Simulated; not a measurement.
# Bi2Ca2, PBE: a self-consistent calculation at fixed positions

Program: an electronic-structure code (development build), plane waves with its own PAW datasets. The cell is a known structure type with other elements put in, at an estimated volume. It was generated, and needn't be a real material.

## Input

Lengths are in Å, energies in eV and positions fractional. Keys for the starting density, mixing and convergence are left out.

```yaml
crystal:
  lattice:
    - [4.902816, 0.0, 0.0]
    - [2.451408, -5.974636, 0.0]
    - [0.0, 0.0, -4.541309]
  atoms:
    - { symbol: Bi, position: [0.422, 0.156, 0.75] }
    - { symbol: Bi, position: [0.578, 0.844, 0.25] }
    - { symbol: Ca, position: [0.132, 0.736, 0.75] }
    - { symbol: Ca, position: [0.868, 0.264, 0.25] }
kpoints:
  mp_grid: { grid: [4, 3, 4], shift: [0.0, 0.5, 0.5] }
magnetization:
  spin_polarized: false
scf:
  occupations: { method: fermi_dirac }
  lower_state_search: "off"
hamiltonian:
  pseudopotentials: { kind: paw }
  xc: pbe
basis:
  ecutwfc: 420
```

## Result

- Free energy: -28428.7145 eV per cell, -7107.1786 eV per atom (its zero depends on the PAW datasets)
- Energy extrapolated to zero smearing: -28428.6618 eV per cell
- Valence electrons: 50
- k-points at the start of the run: 14
- Spin: not polarised

Electrons near each atom are the smooth valence density's integral over a sphere (radii in Å: Bi 1.40, Ca 1.40). The spheres may overlap, only waves up to 11 Å⁻¹ are summed, and the values aren't ionic charges.

| Atom | Electrons |
|---|---|
| Bi 1 | 12.98 |
| Bi 2 | 12.98 |
| Ca 3 | 8.37 |
| Ca 4 | 8.37 |

Long-wave Fourier components of the smooth valence density, as its integral over the cell times exp(-iG·r), in electrons:

| h k l | d, Å | Re | Im |
|---|---|---|---|
| 0 1 0 | 5.975 | 12.5 | 0.00 |
| 1 0 0 | 4.536 | -9.63 | 0.00 |
| 1 1 0 | 4.536 | -9.62 | 0.00 |
| 0 1 1 | 3.615 | 3.05 | 0.00 |
| 0 1 -1 | 3.615 | -3.05 | 0.00 |
| 1 0 1 | 3.209 | 16.6 | 0.00 |
| 1 0 -1 | 3.209 | -16.6 | 0.00 |
| 1 1 1 | 3.209 | -16.6 | 0.00 |
| 1 1 -1 | 3.209 | 16.6 | 0.00 |
| 1 2 0 | 3.091 | -10.6 | 0.00 |
| 1 -1 0 | 3.091 | -10.6 | 0.00 |
| 0 2 0 | 2.987 | -16.9 | 0.00 |
| 1 2 1 | 2.555 | -18.8 | 0.00 |
| 1 2 -1 | 2.555 | 18.8 | 0.00 |

This state isn't known to be the ground state.
